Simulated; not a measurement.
# Co2Nb2O8, PBE: a self-consistent calculation at fixed positions

Program: an electronic-structure code (development build), plane waves with its own PAW datasets. The cell is disordered. It was generated, and needn't be a real material.

## Input

Lengths are in Å, energies in eV and positions fractional. Keys for the starting density, mixing and convergence are left out.

```yaml
crystal:
  lattice:
    - [4.749005, 1.182423, -1.030072]
    - [0.669038, 5.540922, 0.679117]
    - [-0.465875, -0.346538, 5.855132]
  atoms:
    - { symbol: Co, position: [0.061439, 0.740767, 0.993921] }
    - { symbol: Co, position: [0.392821, 0.28144, 0.933307] }
    - { symbol: Nb, position: [0.452671, 0.774388, 0.714854] }
    - { symbol: Nb, position: [0.714816, 0.209959, 0.582795] }
    - { symbol: O, position: [0.054937, 0.574732, 0.599878] }
    - { symbol: O, position: [0.826213, 0.278546, 0.198667] }
    - { symbol: O, position: [0.170932, 0.069219, 0.153799] }
    - { symbol: O, position: [0.584013, 0.959603, 0.249386] }
    - { symbol: O, position: [0.190943, 0.199597, 0.439254] }
    - { symbol: O, position: [0.000904, 0.888593, 0.338399] }
    - { symbol: O, position: [0.566008, 0.610145, 0.155114] }
    - { symbol: O, position: [0.920978, 0.397271, 0.945396] }
kpoints:
  mp_grid: { grid: [4, 4, 3], shift: [0.5, 0.5, 0.0] }
magnetization:
  spin_polarized: false
scf:
  occupations: { method: fermi_dirac }
  lower_state_search: "off"
hamiltonian:
  pseudopotentials: { kind: paw }
  xc: pbe
basis:
  ecutwfc: 420
```

## Result

- Free energy: -23866.8607 eV per cell, -1988.9051 eV per atom (its zero depends on the PAW datasets)
- Energy extrapolated to zero smearing: -23866.6181 eV per cell
- Valence electrons: 108
- k-points at the start of the run: 24
- Spin: not polarised

Electrons near each atom are the smooth valence density's integral over a sphere (radii in Å: Co 1.39, Nb 1.40, O 0.95). The spheres may overlap, only waves up to 11 Å⁻¹ are summed, and the values aren't ionic charges.

| Atom | Electrons |
|---|---|
| Co 1 | 16.14 |
| Co 2 | 16.16 |
| Nb 3 | 10.76 |
| Nb 4 | 10.73 |
| O 5 | 5.30 |
| O 6 | 5.36 |
| O 7 | 5.34 |
| O 8 | 5.33 |
| O 9 | 5.37 |
| O 10 | 5.35 |
| O 11 | 5.33 |
| O 12 | 5.41 |

Long-wave Fourier components of the smooth valence density, as its integral over the cell times exp(-iG·r), in electrons:

| h k l | d, Å | Re | Im |
|---|---|---|---|
| 0 0 1 | 5.549 | 18.7 | 0.88 |
| 0 1 0 | 5.254 | 1.80 | -4.62 |
| 1 0 0 | 4.473 | 3.39 | -7.62 |
| 1 0 -1 | 4.227 | -3.43 | -2.35 |
| 1 1 0 | 4.218 | 3.15 | 9.48 |
| 0 1 1 | 4.168 | -9.88 | -7.13 |
| 1 1 -1 | 3.693 | 4.87 | 13.7 |
| 0 1 -1 | 3.539 | -7.80 | 14.0 |
| 1 1 1 | 3.101 | -9.66 | 7.17 |
| 1 0 1 | 3.030 | 6.17 | -17.7 |
| 1 -1 -1 | 3.001 | 7.64 | -8.03 |
| 1 -1 0 | 2.933 | -5.69 | -12.7 |
| 1 0 -2 | 2.807 | 4.83 | -12.5 |
| 0 0 2 | 2.774 | 12.8 | -2.69 |

This state isn't known to be the ground state.
